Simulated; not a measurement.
# Li2S2Se6N2, a composed functional: a self-consistent calculation at fixed positions

Program: an electronic-structure code (development build), plane waves with its own PAW datasets. The cell is a known structure type with other elements put in, then strained and with its atoms displaced. It was generated, and needn't be a real material.

## Input

Lengths are in Å, energies in eV and positions fractional. Keys for the starting density, mixing and convergence are left out.

```yaml
crystal:
  lattice:
    - [5.179301, 4.645001, 0.014221]
    - [5.221313, -4.692085, 0.013519]
    - [-0.016176, -0.000459, -6.094063]
  atoms:
    - { symbol: Li, position: [0.182259, 0.809566, 0.002497] }
    - { symbol: Li, position: [0.803311, 0.195136, 0.999236] }
    - { symbol: S, position: [0.294486, 0.292134, 0.7308] }
    - { symbol: S, position: [0.710069, 0.710271, 0.278006] }
    - { symbol: Se, position: [0.530544, 0.207785, 0.777724] }
    - { symbol: Se, position: [0.786643, 0.469286, 0.218134] }
    - { symbol: Se, position: [0.465377, 0.78625, 0.217721] }
    - { symbol: Se, position: [0.217288, 0.530198, 0.777067] }
    - { symbol: "N", position: [0.277909, 0.276684, 0.416877] }
    - { symbol: "N", position: [0.730836, 0.723602, 0.58232] }
    - { symbol: Se, position: [0.128784, 0.137757, 0.824713] }
    - { symbol: Se, position: [0.877024, 0.8683, 0.173019] }
kpoints:
  mp_grid: { grid: [3, 3, 3], shift: [0.0, 0.5, 0.5] }
magnetization:
  spin_polarized: false
scf:
  occupations: { method: methfessel_paxton, width: 0.0875 }
  lower_state_search: "off"
hamiltonian:
  pseudopotentials: { kind: paw }
  xc: { exchange: r2scan, correlation: pbe }
basis:
  ecutwfc: 500
```

## Result

- Free energy: -35831.8212 eV per cell, -2985.9851 eV per atom (its zero depends on the PAW datasets)
- Energy extrapolated to zero smearing: -35831.8196 eV per cell
- Valence electrons: 124
- k-points at the start of the run: 14
- Spin: not polarised

Electrons near each atom are the smooth valence density's integral over a sphere (radii in Å: Li 1.40, S 1.32, Se 1.40, N 1.02). The spheres may overlap, only waves up to 11 Å⁻¹ are summed, and the values aren't ionic charges.

| Atom | Electrons |
|---|---|
| Li 1 | 2.94 |
| Li 2 | 2.95 |
| S 3 | 8.77 |
| S 4 | 8.21 |
| Se 5 | 15.95 |
| Se 6 | 15.83 |
| Se 7 | 15.81 |
| Se 8 | 15.91 |
| N 9 | 4.38 |
| N 10 | 4.43 |
| Se 11 | 15.88 |
| Se 12 | 15.79 |

Long-wave Fourier components of the smooth valence density, as its integral over the cell times exp(-iG·r), in electrons:

| h k l | d, Å | Re | Im |
|---|---|---|---|
| 0 1 0 | 6.979 | -4.58 | -0.28 |
| 1 0 0 | 6.917 | -3.92 | -0.66 |
| 0 0 1 | 6.094 | 19.4 | 0.25 |
| 1 1 0 | 5.200 | -15.1 | 0.57 |
| 1 -1 0 | 4.668 | 17.8 | -0.24 |
| 0 1 -1 | 4.598 | -34.1 | -0.03 |
| 0 1 1 | 4.583 | 49.1 | 0.07 |
| 1 0 -1 | 4.581 | -32.6 | 0.72 |
| 1 0 1 | 4.564 | 48.1 | -0.69 |
| 1 1 -1 | 3.966 | 39.6 | 0.88 |
| 1 1 1 | 3.945 | -18.9 | -1.89 |
| 1 -1 -1 | 3.706 | -1.60 | -0.25 |
| 1 -1 1 | 3.706 | -4.70 | 0.28 |
| 0 2 0 | 3.490 | -16.9 | -0.40 |

This state isn't known to be the ground state.
